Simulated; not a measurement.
# Ba3In2ClO5, PBE: a self-consistent calculation at fixed positions

Program: an electronic-structure code (development build), plane waves with its own PAW datasets. The cell is a crystal's, with a point defect. It was generated, and needn't be a real material.

## Input

Lengths are in Å, energies in eV and positions fractional. Keys for the starting density, mixing and convergence are left out.

```yaml
crystal:
  lattice:
    - [0.042105, 4.249945, 0.088495]
    - [4.214882, 0.042105, 0.052358]
    - [1.974427, 1.885622, -12.360295]
  atoms:
    - { symbol: Ba, position: [0.49499, 0.477015, 0.99828] }
    - { symbol: Ba, position: [0.400967, 0.361963, 0.308475] }
    - { symbol: Ba, position: [0.72534, 0.630394, 0.677718] }
    - { symbol: In, position: [0.0704, 0.062431, 0.835721] }
    - { symbol: In, position: [0.943894, 0.926765, 0.17416] }
    - { symbol: Cl, position: [0.197154, 0.242918, 0.580797] }
    - { symbol: O, position: [0.611624, 0.108437, 0.81539] }
    - { symbol: O, position: [0.045977, 0.596304, 0.82784] }
    - { symbol: O, position: [0.404309, 0.90346, 0.188073] }
    - { symbol: O, position: [0.890844, 0.405035, 0.178145] }
    - { symbol: O, position: [0.986339, 0.030836, 0.005437] }
kpoints:
  mp_grid: { grid: [4, 4, 2], shift: [0.5, 0.5, 0.0] }
magnetization:
  spin_polarized: true
scf:
  occupations: { method: fermi_dirac }
hamiltonian:
  pseudopotentials: { kind: paw }
  xc: pbe
total_charge: 1
basis:
  ecutwfc: 420
```

## Result

- Free energy: -32979.1636 eV per cell, -2998.1058 eV per atom (its zero depends on the PAW datasets)
- Energy extrapolated to zero smearing: -32979.1526 eV per cell
- Valence electrons: 92
- k-points at the start of the run: 16
- Spin: collinear, with every site's spin moment under 0.01 μB

Electrons near each atom are the smooth valence density's integral over a sphere (radii in Å: Ba 1.40, In 1.40, Cl 1.28, O 0.95). The spheres may overlap, only waves up to 11 Å⁻¹ are summed, and the values aren't ionic charges.

| Atom | Electrons |
|---|---|
| Ba 1 | 7.32 |
| Ba 2 | 7.42 |
| Ba 3 | 7.42 |
| In 4 | 11.79 |
| In 5 | 11.82 |
| Cl 6 | 6.23 |
| O 7 | 5.65 |
| O 8 | 5.67 |
| O 9 | 5.67 |
| O 10 | 5.65 |
| O 11 | 5.64 |

Long-wave Fourier components of the smooth valence density, as its integral over the cell times exp(-iG·r), in electrons:

| h k l | d, Å | Re | Im |
|---|---|---|---|
| 0 0 1 | 12.420 | 24.2 | 2.47 |
| 0 0 2 | 6.210 | -20.1 | -5.23 |
| 1 0 0 | 4.215 | 14.2 | -0.77 |
| 0 1 0 | 4.171 | 9.46 | -6.75 |
| 1 0 1 | 4.157 | 8.82 | 8.17 |
| 0 0 3 | 4.140 | -18.3 | 8.75 |
| 0 1 1 | 4.138 | 12.3 | 1.97 |
| 1 0 -1 | 3.844 | 10.1 | -0.66 |
| 0 1 -1 | 3.792 | 7.52 | 2.54 |
| 0 1 2 | 3.719 | 2.82 | -3.56 |
| 1 0 2 | 3.717 | 3.62 | -6.68 |
| 1 0 -2 | 3.296 | -9.39 | -1.73 |
| 0 1 -2 | 3.252 | -10.2 | -3.84 |
| 0 1 3 | 3.176 | -13.5 | -1.15 |

This state isn't known to be the ground state.
